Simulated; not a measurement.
# Er4Li4S4, PBE +U: a self-consistent calculation at fixed positions

Program: an electronic-structure code (development build), plane waves with its own PAW datasets. The cell is a known structure type with other elements put in, at an estimated volume. It was generated, and needn't be a real material.

## Input

Lengths are in Å, energies in eV and positions fractional. Keys for the starting density, mixing and convergence are left out.

```yaml
crystal:
  lattice:
    - [4.90048836, 8.4878861, 0.0]
    - [-2.45024418, 4.24394305, 0.0]
    - [0.0, 0.0, 8.04814394]
  atoms:
    - { symbol: Er, position: [0.0, 0.0, 0.0], spin: 3.0 }
    - { symbol: Er, position: [0.5, 0.0, 0.0], spin: -3.0 }
    - { symbol: Er, position: [0.0, 0.0, 0.5], spin: 3.0 }
    - { symbol: Er, position: [0.5, 0.0, 0.5], spin: -3.0 }
    - { symbol: Li, position: [0.33335, 0.6666, 0.25] }
    - { symbol: Li, position: [0.83335, 0.6666, 0.25] }
    - { symbol: Li, position: [0.1667, 0.3333, 0.75] }
    - { symbol: Li, position: [0.6667, 0.3333, 0.75] }
    - { symbol: S, position: [0.16665, 0.3334, 0.25] }
    - { symbol: S, position: [0.66665, 0.3334, 0.25] }
    - { symbol: S, position: [0.3333, 0.6667, 0.75] }
    - { symbol: S, position: [0.8333, 0.6667, 0.75] }
kpoints:
  mp_grid: { grid: [2, 4, 3], shift: [0.0, 0.0, 0.5] }
magnetization:
  spin_polarized: true
scf:
  occupations: { method: fermi_dirac }
hamiltonian:
  pseudopotentials: { kind: paw }
  xc: pbe
  hubbard:
    projectors: all-electron-ortho-atomic
    sites: [{ species: Er, l: f, u_eff: 3.63 }]
total_charge: 2
basis:
  ecutwfc: 420
```

## Result

- Free energy: -52796.6213 eV per cell, -4399.7184 eV per atom (its zero depends on the PAW datasets)
- Energy extrapolated to zero smearing: -52796.5664 eV per cell
- Valence electrons: 122
- k-points at the start of the run: 12
- Spin: collinear
- Total spin moment of the cell: about 0.0 μB

Electrons near each atom are the smooth valence density's integral over a sphere (radii in Å: Er 1.40, Li 1.40, S 1.32). The spheres may overlap, only waves up to 11 Å⁻¹ are summed, and the values aren't ionic charges. The spin moments are the program's own, from other spheres that don't overlap.

| Atom | Electrons | Spin moment, μB |
|---|---|---|
| Er 1 | 19.83 | 2.03 |
| Er 2 | 19.83 | -2.03 |
| Er 3 | 19.83 | 2.03 |
| Er 4 | 19.83 | -2.03 |
| Li 5 | 2.39 | 0.00 |
| Li 6 | 2.39 | 0.00 |
| Li 7 | 2.39 | 0.00 |
| Li 8 | 2.39 | 0.00 |
| S 9 | 5.06 | 0.00 |
| S 10 | 5.06 | 0.00 |
| S 11 | 5.06 | 0.00 |
| S 12 | 5.06 | 0.00 |

Long-wave Fourier components of the smooth valence density, as its integral over the cell times exp(-iG·r), in electrons:

| h k l | d, Å | Re | Im |
|---|---|---|---|
| 0 1 0 | 4.244 | 56.9 | 0.00 |
| 2 0 0 | 4.244 | 56.9 | 0.00 |
| 2 1 0 | 4.244 | 57.0 | 0.00 |
| 0 0 2 | 4.024 | 43.6 | 0.00 |
| 0 1 1 | 3.754 | -5.69 | 0.01 |
| 0 1 -1 | 3.754 | 5.69 | -0.01 |
| 2 0 1 | 3.754 | -5.66 | -0.01 |
| 2 0 -1 | 3.754 | 5.66 | 0.01 |
| 2 1 1 | 3.754 | 5.69 | 0.00 |
| 2 1 -1 | 3.754 | -5.69 | 0.00 |
| 0 1 2 | 2.920 | 66.1 | 0.00 |
| 0 1 -2 | 2.920 | 66.1 | 0.00 |
| 2 0 2 | 2.920 | 66.1 | 0.00 |
| 2 0 -2 | 2.920 | 66.1 | 0.00 |

This state isn't known to be the ground state. An open f shell has many self-consistent states, and a run often ends in a higher one.
